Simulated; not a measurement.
# BeSb6H, LDA: a self-consistent calculation at fixed positions

Program: an electronic-structure code (development build), plane waves with its own PAW datasets. The cell is a crystal's, with a point defect. It was generated, and needn't be a real material.

## Input

Lengths are in Å, energies in eV and positions fractional. Keys for the starting density, mixing and convergence are left out.

```yaml
crystal:
  lattice:
    - [2.92779, 4.944311, 0.023004]
    - [-2.704466, 4.815375, 0.032083]
    - [-0.088187, -3.205076, 8.311539]
  atoms:
    - { symbol: Be, position: [0.992327, 0.010039, 0.005073] }
    - { symbol: Sb, position: [0.387201, 0.385279, 0.156174] }
    - { symbol: Sb, position: [0.64334, 0.589376, 0.861036] }
    - { symbol: Sb, position: [0.060506, 0.079272, 0.228703] }
    - { symbol: Sb, position: [0.942625, 0.903094, 0.747304] }
    - { symbol: Sb, position: [0.232219, 0.200285, 0.629933] }
    - { symbol: Sb, position: [0.787761, 0.786457, 0.35966] }
    - { symbol: H, position: [0.430605, 0.479968, 0.528125] }
kpoints:
  mp_grid: { grid: [4, 4, 2], shift: [0.0, 0.5, 0.0] }
magnetization:
  spin_polarized: false
scf:
  occupations: { method: fermi_dirac }
  lower_state_search: "off"
hamiltonian:
  pseudopotentials: { kind: paw }
  xc: lda
basis:
  ecutwfc: 420
```

## Result

- Free energy: -38110.6427 eV per cell, -4763.8303 eV per atom (its zero depends on the PAW datasets)
- Energy extrapolated to zero smearing: -38110.5490 eV per cell
- Valence electrons: 93
- k-points at the start of the run: 16
- Spin: not polarised

Electrons near each atom are the smooth valence density's integral over a sphere (radii in Å: Be 1.31, Sb 1.40, H 0.66). The spheres may overlap, only waves up to 11 Å⁻¹ are summed, and the values aren't ionic charges.

| Atom | Electrons |
|---|---|
| Be 1 | 2.60 |
| Sb 2 | 12.83 |
| Sb 3 | 12.82 |
| Sb 4 | 13.28 |
| Sb 5 | 13.09 |
| Sb 6 | 12.80 |
| Sb 7 | 12.82 |
| H 8 | 0.45 |

Long-wave Fourier components of the smooth valence density, as its integral over the cell times exp(-iG·r), in electrons:

| h k l | d, Å | Re | Im |
|---|---|---|---|
| 0 0 1 | 8.329 | 0.67 | -1.26 |
| 1 0 0 | 4.881 | 10.4 | 0.77 |
| 1 1 -1 | 4.775 | 9.70 | -2.11 |
| 0 1 0 | 4.703 | 7.82 | -0.33 |
| 1 0 -1 | 4.617 | -4.40 | 1.51 |
| 1 1 0 | 4.560 | -2.05 | 1.46 |
| 0 1 -1 | 4.452 | -5.39 | -0.22 |
| 0 0 2 | 4.165 | -28.7 | -3.15 |
| 1 0 1 | 3.896 | -12.3 | 2.50 |
| 1 1 -2 | 3.822 | -18.4 | -1.07 |
| 0 1 1 | 3.813 | -16.8 | -1.12 |
| 1 0 -2 | 3.521 | 19.2 | 0.19 |
| 1 1 1 | 3.510 | 20.4 | -3.17 |
| 0 1 -2 | 3.439 | 18.1 | 3.63 |

This state isn't known to be the ground state.
